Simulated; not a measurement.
# YRe2Ge2, a composed functional: a self-consistent calculation at fixed positions

Program: an electronic-structure code (development build), plane waves with its own PAW datasets. The cell is a known structure type with other elements put in, then strained and with its atoms displaced. It was generated, and needn't be a real material.

## Input

Lengths are in Å, energies in eV and positions fractional. Keys for the starting density, mixing and convergence are left out.

```yaml
crystal:
  lattice:
    - [-0.088574, 4.142242, 0.042861]
    - [4.322881, -0.088574, -0.049929]
    - [2.175278, 1.976938, -5.032243]
  atoms:
    - { symbol: "Y", position: [0.002745, 0.984875, 0.006843] }
    - { symbol: Re, position: [0.735984, 0.234168, 0.518122] }
    - { symbol: Re, position: [0.247633, 0.720741, 0.502824] }
    - { symbol: Ge, position: [0.370267, 0.371121, 0.264419] }
    - { symbol: Ge, position: [0.629401, 0.621745, 0.75663] }
kpoints:
  mp_grid: { grid: [3, 3, 2], shift: [0, 0, 0] }
magnetization:
  spin_polarized: false
scf:
  occupations: { method: fermi_dirac }
hamiltonian:
  pseudopotentials: { kind: paw }
  xc: { preset: r2scan0, exx: 0.312 }
basis:
  ecutwfc: 500
```

## Result

The hybrid ran on the mesh above. Its free energy and density were then corrected to a 5×5×4 mesh, by adding the change that an r2SCAN run showed between the two meshes.

- Free energy: -34215.0057 eV per cell, -6843.0011 eV per atom (its zero depends on the PAW datasets)
- Valence electrons: 69
- k-points at the start of the run: 10
- Spin: not polarised

Electrons near each atom are the smooth valence density's integral over a sphere (radii in Å: Y 1.40, Re 1.40, Ge 1.40). The spheres may overlap, only waves up to 11 Å⁻¹ are summed, and the values aren't ionic charges.

| Atom | Electrons |
|---|---|
| Y 1 | 8.74 |
| Re 2 | 13.88 |
| Re 3 | 13.88 |
| Ge 4 | 13.70 |
| Ge 5 | 13.67 |

Long-wave Fourier components of the smooth valence density, as its integral over the cell times exp(-iG·r), in electrons:

| h k l | d, Å | Re | Im |
|---|---|---|---|
| 0 0 1 | 5.027 | -16.6 | 1.28 |
| 0 1 1 | 4.001 | -6.60 | 1.18 |
| 0 1 0 | 3.937 | -9.75 | 0.16 |
| 1 0 0 | 3.854 | -9.20 | -0.18 |
| 1 0 1 | 3.801 | -9.15 | 0.62 |
| 1 -1 0 | 3.052 | 8.19 | 0.50 |
| 1 1 1 | 2.928 | 8.31 | -2.71 |
| 0 1 2 | 2.677 | 15.8 | -1.46 |
| 1 -1 -1 | 2.645 | 17.5 | -0.70 |
| 1 0 -1 | 2.630 | 18.8 | 1.14 |
| 0 1 -1 | 2.619 | 17.1 | 1.71 |
| 1 0 2 | 2.580 | 17.6 | -2.16 |
| 1 -1 1 | 2.575 | 17.7 | -2.79 |
| 1 1 2 | 2.532 | 17.0 | 0.83 |

This state isn't known to be the ground state.
